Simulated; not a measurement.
# Pt5GeB2Ce2, PBE +U: a self-consistent calculation at fixed positions

Program: an electronic-structure code (development build), plane waves with its own PAW datasets. The cell is a crystal's, with a point defect. It was generated, and needn't be a real material.

## Input

Lengths are in Å, energies in eV and positions fractional. Keys for the starting density, mixing and convergence are left out.

```yaml
crystal:
  lattice:
    - [8.038787, -0.059276, 0.03049]
    - [-0.029638, 4.036124, 0.015892]
    - [0.019323, 0.020143, 5.147456]
  atoms:
    - { symbol: Pt, position: [0.254262, 0.489902, 0.135215] }
    - { symbol: Ge, position: [0.744586, 0.496511, 0.118426] }
    - { symbol: B, position: [0.24561, 0.518579, 0.681695] }
    - { symbol: B, position: [0.751356, 0.498364, 0.677692] }
    - { symbol: Pt, position: [0.014821, 0.498749, 0.507686] }
    - { symbol: Pt, position: [0.504146, 0.493364, 0.531669] }
    - { symbol: Pt, position: [0.239563, 0.015721, 0.521633] }
    - { symbol: Pt, position: [0.740634, 0.001567, 0.514201] }
    - { symbol: Ce, position: [0.995691, 0.00139, 0.999583], spin: 1.0 }
    - { symbol: Ce, position: [0.504527, 0.001676, 0.002778], spin: -1.0 }
kpoints:
  mp_grid: { grid: [3, 5, 4], shift: [0.5, 0.5, 0.5] }
magnetization:
  spin_polarized: true
scf:
  occupations: { method: cold, width: 0.0104 }
hamiltonian:
  pseudopotentials: { kind: paw }
  xc: pbe
  hubbard:
    projectors: all-electron-ortho-atomic
    sites: [{ species: Ce, l: f, u_eff: 3.05 }]
basis:
  ecutwfc: 420
```

## Result

- Free energy: -80378.0025 eV per cell, -8037.8002 eV per atom (its zero depends on the PAW datasets)
- Energy extrapolated to zero smearing: -80378.0025 eV per cell
- Valence electrons: 134
- k-points at the start of the run: 30
- Spin: collinear
- Total spin moment of the cell: about -0.2 μB

Electrons near each atom are the smooth valence density's integral over a sphere (radii in Å: Pt 1.40, Ge 1.40, B 1.15, Ce 1.40). The spheres may overlap, only waves up to 11 Å⁻¹ are summed, and the values aren't ionic charges. The spin moments are the program's own, from other spheres that don't overlap.

| Atom | Electrons | Spin moment, μB |
|---|---|---|
| Pt 1 | 17.14 | -0.01 |
| Ge 2 | 13.19 | -0.01 |
| B 3 | 3.07 | -0.01 |
| B 4 | 2.97 | 0.00 |
| Pt 5 | 17.18 | -0.01 |
| Pt 6 | 17.14 | -0.01 |
| Pt 7 | 17.18 | -0.01 |
| Pt 8 | 17.10 | -0.01 |
| Ce 9 | 9.36 | 0.92 |
| Ce 10 | 9.41 | -0.94 |

Long-wave Fourier components of the smooth valence density, as its integral over the cell times exp(-iG·r), in electrons:

| h k l | d, Å | Re | Im |
|---|---|---|---|
| 1 0 0 | 8.038 | -0.76 | -4.08 |
| 0 0 1 | 5.147 | -25.7 | -8.37 |
| 1 0 1 | 4.350 | -2.90 | -0.86 |
| 1 0 -1 | 4.320 | 1.14 | 1.71 |
| 0 1 0 | 4.036 | -14.8 | -3.16 |
| 2 0 0 | 4.019 | -14.8 | -6.67 |
| 1 -1 0 | 3.628 | 2.22 | 2.81 |
| 1 1 0 | 3.586 | -0.69 | 3.56 |
| 0 1 1 | 3.188 | -4.40 | 13.3 |
| 2 0 1 | 3.179 | -3.02 | 18.3 |
| 0 1 -1 | 3.164 | -3.31 | -11.4 |
| 2 0 -1 | 3.156 | -4.27 | -7.39 |
| 1 -1 -1 | 2.971 | -2.09 | -1.09 |
| 1 -1 1 | 2.960 | 2.05 | 0.61 |

This state isn't known to be the ground state. An open f shell has many self-consistent states, and a run often ends in a higher one.
